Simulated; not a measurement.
# Ni3B6Yb2, a composed functional: a self-consistent calculation at fixed positions

Program: an electronic-structure code (development build), plane waves with its own PAW datasets. The cell is a slab in vacuum. It was generated, and needn't be a real material.

## Input

Lengths are in Å, energies in eV and positions fractional. Keys for the starting density, mixing and convergence are left out.

```yaml
crystal:
  lattice:
    - [6.68883, 0.0, 0.0]
    - [-0.729825, 5.563001, 0.0]
    - [0.0, 0.0, 19.60474536]
  atoms:
    - { symbol: Ni, position: [0.253462, 0.235685, 0.44045446] }
    - { symbol: Ni, position: [0.911591, 0.788198, 0.51841043] }
    - { symbol: B, position: [0.514722, 0.082574, 0.49631314] }
    - { symbol: B, position: [0.667208, 0.936189, 0.46825768] }
    - { symbol: B, position: [0.263958, 0.406154, 0.54542432] }
    - { symbol: B, position: [0.148221, 0.616161, 0.5664315] }
    - { symbol: B, position: [0.486463, 0.387353, 0.50473479] }
    - { symbol: B, position: [0.675307, 0.627585, 0.46194303] }
    - { symbol: Yb, position: [0.307675, 0.722429, 0.4335685] }
    - { symbol: Yb, position: [0.893103, 0.288558, 0.52074739] }
    - { symbol: Ni, position: [0.20486, 0.024901, 0.5541913] }
kpoints:
  mp_grid: { grid: [3, 3, 1], shift: [0.5, 0.5, 0.0] }
magnetization:
  spin_polarized: false
scf:
  occupations: { method: fermi_dirac }
  lower_state_search: "off"
hamiltonian:
  pseudopotentials: { kind: paw }
  xc: { exchange: { b88: 0.19, pbe: 0.81 }, correlation: pbesol }
efield:
  axis: 3
  dipole_correction: true
basis:
  ecutwfc: 420
```

## Result

- Free energy: -46103.0790 eV per cell, -4191.1890 eV per atom (its zero depends on the PAW datasets)
- Energy extrapolated to zero smearing: -46102.8817 eV per cell
- Valence electrons: 120
- k-points at the start of the run: 5
- Spin: not polarised

Electrons near each atom are the smooth valence density's integral over a sphere (radii in Å: Ni 1.38, B 1.15, Yb 1.40). The spheres may overlap, only waves up to 11 Å⁻¹ are summed, and the values aren't ionic charges.

| Atom | Electrons |
|---|---|
| Ni 1 | 17.60 |
| Ni 2 | 17.79 |
| B 3 | 3.17 |
| B 4 | 3.21 |
| B 5 | 3.24 |
| B 6 | 2.86 |
| B 7 | 3.03 |
| B 8 | 2.76 |
| Yb 9 | 22.09 |
| Yb 10 | 22.12 |
| Ni 11 | 17.60 |

Long-wave Fourier components of the smooth valence density, as its integral over the cell times exp(-iG·r), in electrons:

| h k l | d, Å | Re | Im |
|---|---|---|---|
| 0 0 1 | 19.605 | -114 | -4.20 |
| 0 0 2 | 9.802 | 95.9 | 6.67 |
| 1 0 0 | 6.632 | 21.7 | -30.9 |
| 0 0 3 | 6.535 | -70.7 | -6.23 |
| 1 0 1 | 6.282 | -30.6 | 36.6 |
| 1 0 -1 | 6.282 | -12.7 | 17.3 |
| 0 1 0 | 5.563 | 9.99 | -2.45 |
| 1 0 2 | 5.493 | 37.9 | -33.8 |
| 1 0 -2 | 5.493 | 5.34 | 1.97 |
| 0 1 1 | 5.352 | -5.40 | 7.61 |
| 0 1 -1 | 5.352 | -13.6 | -1.67 |
| 0 0 4 | 4.901 | 42.9 | 2.54 |
| 0 1 2 | 4.838 | 0.71 | -12.9 |
| 0 1 -2 | 4.838 | 15.5 | 4.24 |

This state isn't known to be the ground state.
